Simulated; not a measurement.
# Cu4Sr2O6, PBE +U: a self-consistent calculation at fixed positions

Program: an electronic-structure code (development build), plane waves with its own PAW datasets. The cell matches entry 1532418 of the Crystallography Open Database, at 0.969 times its volume per atom.

## Input

Lengths are in Å, energies in eV and positions fractional. Keys for the starting density, mixing and convergence are left out.

```yaml
crystal:
  lattice:
    - [10.50999283, 0.0, 0.0]
    - [0.0, 3.84237042, 0.0]
    - [0.0, 0.0, 3.24460678]
  atoms:
    - { symbol: Cu, position: [0.072, 0.75, 0.72], spin: 1.0 }
    - { symbol: Cu, position: [0.428, 0.75, 0.72], spin: 1.0 }
    - { symbol: Cu, position: [0.572, 0.25, 0.28], spin: 1.0 }
    - { symbol: Cu, position: [0.928, 0.25, 0.28], spin: 1.0 }
    - { symbol: Sr, position: [0.25, 0.25, 0.245] }
    - { symbol: Sr, position: [0.75, 0.75, 0.755] }
    - { symbol: O, position: [0.064, 0.25, 0.753] }
    - { symbol: O, position: [0.436, 0.25, 0.753] }
    - { symbol: O, position: [0.564, 0.75, 0.247] }
    - { symbol: O, position: [0.936, 0.75, 0.247] }
    - { symbol: O, position: [0.25, 0.75, 0.387] }
    - { symbol: O, position: [0.75, 0.25, 0.613] }
kpoints:
  mp_grid: { grid: [2, 5, 6], shift: [0.0, 0.0, 0.0] }
magnetization:
  spin_polarized: true
scf:
  occupations: { method: fermi_dirac }
hamiltonian:
  pseudopotentials: { kind: paw }
  xc: pbe
  hubbard:
    projectors: all-electron-ortho-atomic
    sites: [{ species: Cu, l: d, u_eff: 3.19 }]
basis:
  ecutwfc: 420
```

## Result

- Free energy: -36984.9854 eV per cell, -3082.0821 eV per atom (its zero depends on the PAW datasets)
- Energy extrapolated to zero smearing: -36984.8976 eV per cell
- Valence electrons: 132
- k-points at the start of the run: 24
- Spin: collinear
- Total spin moment of the cell: about 3.3 μB

Electrons near each atom are the smooth valence density's integral over a sphere (radii in Å: Cu 1.40, Sr 1.40, O 0.95). The spheres may overlap, only waves up to 11 Å⁻¹ are summed, and the values aren't ionic charges. The spin moments are the program's own, from other spheres that don't overlap.

| Atom | Electrons | Spin moment, μB |
|---|---|---|
| Cu 1 | 18.96 | 0.45 |
| Cu 2 | 18.96 | 0.45 |
| Cu 3 | 18.96 | 0.45 |
| Cu 4 | 18.96 | 0.45 |
| Sr 5 | 8.81 | 0.03 |
| Sr 6 | 8.81 | 0.03 |
| O 7 | 5.70 | 0.19 |
| O 8 | 5.70 | 0.19 |
| O 9 | 5.70 | 0.19 |
| O 10 | 5.70 | 0.19 |
| O 11 | 5.79 | 0.24 |
| O 12 | 5.79 | 0.24 |

Long-wave Fourier components of the smooth valence density, as its integral over the cell times exp(-iG·r), in electrons:

| h k l | d, Å | Re | Im |
|---|---|---|---|
| 2 0 0 | 5.255 | 31.6 | 0.00 |
| 1 1 0 | 3.609 | 18.0 | 0.00 |
| 1 -1 0 | 3.609 | -18.0 | 0.00 |
| 0 0 1 | 3.245 | -17.7 | 0.00 |
| 1 0 1 | 3.100 | 16.5 | 0.00 |
| 1 0 -1 | 3.100 | -16.5 | 0.00 |
| 2 0 1 | 2.761 | -0.08 | 0.00 |
| 2 0 -1 | 2.761 | -0.08 | 0.00 |
| 4 0 0 | 2.627 | 2.58 | 0.00 |
| 3 1 0 | 2.589 | 37.3 | 0.00 |
| 3 -1 0 | 2.589 | -37.3 | 0.00 |
| 0 1 1 | 2.479 | -38.4 | 0.00 |
| 0 1 -1 | 2.479 | 38.4 | 0.00 |
| 1 1 1 | 2.413 | -10.3 | 0.00 |

This state isn't known to be the ground state.
